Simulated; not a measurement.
# In2AuTe4, r2SCAN: a self-consistent calculation at fixed positions

Program: an electronic-structure code (development build), plane waves with its own PAW datasets. The cell is a known structure type with other elements put in, then strained and with its atoms displaced. It was generated, and needn't be a real material.

## Input

Lengths are in Å, energies in eV and positions fractional. Keys for the starting density, mixing and convergence are left out.

```yaml
crystal:
  lattice:
    - [0.034121, 5.954195, -0.000978]
    - [6.074409, 0.034121, 0.018594]
    - [3.035674, 2.995136, -5.996022]
  atoms:
    - { symbol: In, position: [0.745719, 0.273706, 0.50142] }
    - { symbol: Au, position: [0.005298, 0.00217, 0.993432] }
    - { symbol: Te, position: [0.379603, 0.420311, 0.730252] }
    - { symbol: Te, position: [0.600821, 0.09436, 0.274491] }
    - { symbol: Te, position: [0.932973, 0.858389, 0.719911] }
    - { symbol: Te, position: [0.128415, 0.64126, 0.271267] }
    - { symbol: In, position: [0.484979, 0.486319, 0.000764] }
kpoints:
  mp_grid: { grid: [4, 4, 3], shift: [0.0, 0.0, 0.0] }
magnetization:
  spin_polarized: false
scf:
  occupations: { method: fermi_dirac }
  lower_state_search: "off"
hamiltonian:
  pseudopotentials: { kind: paw }
  xc: r2scan
basis:
  ecutwfc: 500
```

## Result

- Free energy: -52367.5522 eV per cell, -7481.0789 eV per atom (its zero depends on the PAW datasets)
- Energy extrapolated to zero smearing: -52367.4972 eV per cell
- Valence electrons: 109
- k-points at the start of the run: 26
- Spin: not polarised

Electrons near each atom are the smooth valence density's integral over a sphere (radii in Å: In 1.40, Au 1.40, Te 1.40). The spheres may overlap, only waves up to 11 Å⁻¹ are summed, and the values aren't ionic charges.

| Atom | Electrons |
|---|---|
| In 1 | 11.62 |
| Au 2 | 17.92 |
| Te 3 | 14.31 |
| Te 4 | 14.18 |
| Te 5 | 14.11 |
| Te 6 | 14.22 |
| In 7 | 11.64 |

Long-wave Fourier components of the smooth valence density, as its integral over the cell times exp(-iG·r), in electrons:

| h k l | d, Å | Re | Im |
|---|---|---|---|
| 0 0 1 | 6.005 | 8.47 | 0.67 |
| 0 1 0 | 5.434 | 3.42 | -4.79 |
| 0 1 1 | 5.407 | 5.65 | 2.76 |
| 1 0 1 | 5.335 | 7.11 | -7.37 |
| 1 0 0 | 5.333 | 6.28 | 3.64 |
| 1 1 1 | 4.276 | 14.3 | 5.17 |
| 1 -1 0 | 4.228 | 13.2 | -4.70 |
| 1 1 0 | 3.490 | 33.7 | 40.6 |
| 1 1 2 | 3.477 | 26.8 | -40.6 |
| 1 -1 1 | 3.464 | 31.5 | 42.5 |
| 1 -1 -1 | 3.450 | 28.2 | -38.6 |
| 0 1 -1 | 3.352 | 5.93 | 10.1 |
| 0 1 2 | 3.333 | 5.48 | -11.8 |
| 1 0 2 | 3.323 | 4.06 | 10.1 |

This state isn't known to be the ground state.
